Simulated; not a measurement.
# Gd2Zn6Ge3, PBE: a self-consistent calculation at fixed positions

Program: an electronic-structure code (development build), plane waves with its own PAW datasets. The cell is strained, with displaced atoms. It was generated, and needn't be a real material.

## Input

Lengths are in Å, energies in eV and positions fractional. Keys for the starting density, mixing and convergence are left out.

```yaml
crystal:
  lattice:
    - [3.876682, 6.724916, -0.006001]
    - [-3.874922, 6.7239, -0.014134]
    - [0.004315, -0.006169, 4.118892]
  atoms:
    - { symbol: Gd, position: [0.330218, 0.335064, 0.996539] }
    - { symbol: Gd, position: [0.665645, 0.672751, 0.006625] }
    - { symbol: Zn, position: [0.71446, 0.293013, 0.49641] }
    - { symbol: Zn, position: [0.285653, 0.997356, 0.509988] }
    - { symbol: Zn, position: [0.004903, 0.711056, 0.498004] }
    - { symbol: Ge, position: [0.384143, 0.606169, 0.500027] }
    - { symbol: Ge, position: [0.609848, 0.000612, 0.473952] }
    - { symbol: Ge, position: [0.99814, 0.394015, 0.482744] }
    - { symbol: Zn, position: [0.189801, 0.81191, 0.016649] }
    - { symbol: Zn, position: [0.809729, 0.995404, 0.981325] }
    - { symbol: Zn, position: [0.00792, 0.188403, 0.006959] }
kpoints:
  mp_grid: { grid: [3, 3, 5], shift: [0.0, 0.5, 0.5] }
magnetization:
  spin_polarized: false
scf:
  occupations: { method: fermi_dirac }
  lower_state_search: "off"
hamiltonian:
  pseudopotentials: { kind: paw }
  xc: pbe
basis:
  ecutwfc: 420
```

## Result

- Free energy: -51453.8871 eV per cell, -4677.6261 eV per atom (its zero depends on the PAW datasets)
- Energy extrapolated to zero smearing: -51453.0034 eV per cell
- Valence electrons: 150
- k-points at the start of the run: 23
- Spin: not polarised

Electrons near each atom are the smooth valence density's integral over a sphere (radii in Å: Gd 1.40, Zn 1.40, Ge 1.40). The spheres may overlap, only waves up to 11 Å⁻¹ are summed, and the values aren't ionic charges.

| Atom | Electrons |
|---|---|
| Gd 1 | 15.83 |
| Gd 2 | 15.82 |
| Zn 3 | 11.15 |
| Zn 4 | 11.17 |
| Zn 5 | 11.21 |
| Ge 6 | 13.06 |
| Ge 7 | 13.02 |
| Ge 8 | 13.04 |
| Zn 9 | 11.38 |
| Zn 10 | 11.35 |
| Zn 11 | 11.35 |

Long-wave Fourier components of the smooth valence density, as its integral over the cell times exp(-iG·r), in electrons:

| h k l | d, Å | Re | Im |
|---|---|---|---|
| 1 1 0 | 6.724 | 1.43 | 0.45 |
| 1 0 0 | 6.717 | 3.01 | -1.30 |
| 0 1 0 | 6.715 | 2.04 | 0.90 |
| 0 0 1 | 4.119 | -7.53 | -3.36 |
| 2 1 0 | 3.881 | -2.00 | -14.7 |
| 1 2 0 | 3.880 | -3.50 | 12.1 |
| 1 -1 0 | 3.876 | -2.36 | 13.4 |
| 1 1 -1 | 3.517 | 4.29 | -1.66 |
| 0 1 -1 | 3.516 | 5.77 | -0.22 |
| 1 0 1 | 3.512 | 5.09 | -0.32 |
| 1 0 -1 | 3.511 | 3.85 | 0.16 |
| 1 1 1 | 3.508 | 2.31 | 1.00 |
| 0 1 1 | 3.506 | 6.44 | 0.77 |
| 2 2 0 | 3.362 | -8.67 | 0.42 |

This state isn't known to be the ground state.
